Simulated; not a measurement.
# OAs2Nb4, PBE: a self-consistent calculation at fixed positions

Program: an electronic-structure code (development build), plane waves with its own PAW datasets. The cell is a known structure type with other elements put in, at an estimated volume. It was generated, and needn't be a real material.

## Input

Lengths are in Å, energies in eV and positions fractional. Keys for the starting density, mixing and convergence are left out.

```yaml
crystal:
  lattice:
    - [0.0, 4.122643, 0.0]
    - [4.122643, 0.0, 0.0]
    - [2.061322, 2.061322, -6.965111]
  atoms:
    - { symbol: O, position: [0.5, 0.5, 0.0] }
    - { symbol: As, position: [0.1356, 0.1356, 0.7288] }
    - { symbol: As, position: [0.8644, 0.8644, 0.2712] }
    - { symbol: Nb, position: [0.3261, 0.3261, 0.3478] }
    - { symbol: Nb, position: [0.6739, 0.6739, 0.6522] }
    - { symbol: Nb, position: [0.5, 0.0, 0.0] }
    - { symbol: Nb, position: [0.0, 0.5, 0.0] }
kpoints:
  mp_grid: { grid: [5, 5, 3], shift: [0.5, 0.5, 0.0] }
magnetization:
  spin_polarized: false
scf:
  occupations: { method: gaussian, width: 0.0177 }
  lower_state_search: "off"
hamiltonian:
  pseudopotentials: { kind: paw }
  xc: pbe
basis:
  ecutwfc: 420
```

## Result

- Free energy: -28490.4103 eV per cell, -4070.0586 eV per atom (its zero depends on the PAW datasets)
- Energy extrapolated to zero smearing: -28490.4092 eV per cell
- Valence electrons: 88
- k-points at the start of the run: 24
- Spin: not polarised

Electrons near each atom are the smooth valence density's integral over a sphere (radii in Å: O 0.95, As 1.40, Nb 1.40). The spheres may overlap, only waves up to 11 Å⁻¹ are summed, and the values aren't ionic charges.

| Atom | Electrons |
|---|---|
| O 1 | 5.89 |
| As 2 | 14.28 |
| As 3 | 14.28 |
| Nb 4 | 11.13 |
| Nb 5 | 11.13 |
| Nb 6 | 11.72 |
| Nb 7 | 11.72 |

Long-wave Fourier components of the smooth valence density, as its integral over the cell times exp(-iG·r), in electrons:

| h k l | d, Å | Re | Im |
|---|---|---|---|
| 0 0 1 | 6.965 | 11.6 | 0.00 |
| 0 1 0 | 3.953 | 2.52 | 0.00 |
| 0 1 1 | 3.953 | 2.53 | 0.00 |
| 1 0 0 | 3.953 | 2.52 | 0.00 |
| 1 0 1 | 3.953 | 2.53 | 0.00 |
| 0 0 2 | 3.483 | -5.88 | 0.00 |
| 0 1 2 | 3.083 | -7.65 | 0.00 |
| 0 1 -1 | 3.083 | -7.65 | 0.00 |
| 1 0 2 | 3.083 | -7.65 | 0.00 |
| 1 0 -1 | 3.083 | -7.65 | 0.00 |
| 1 -1 0 | 2.915 | 23.8 | 0.00 |
| 1 1 1 | 2.915 | 23.8 | 0.00 |
| 1 1 0 | 2.689 | -17.1 | 0.00 |
| 1 1 2 | 2.689 | -17.1 | 0.00 |

This state isn't known to be the ground state.
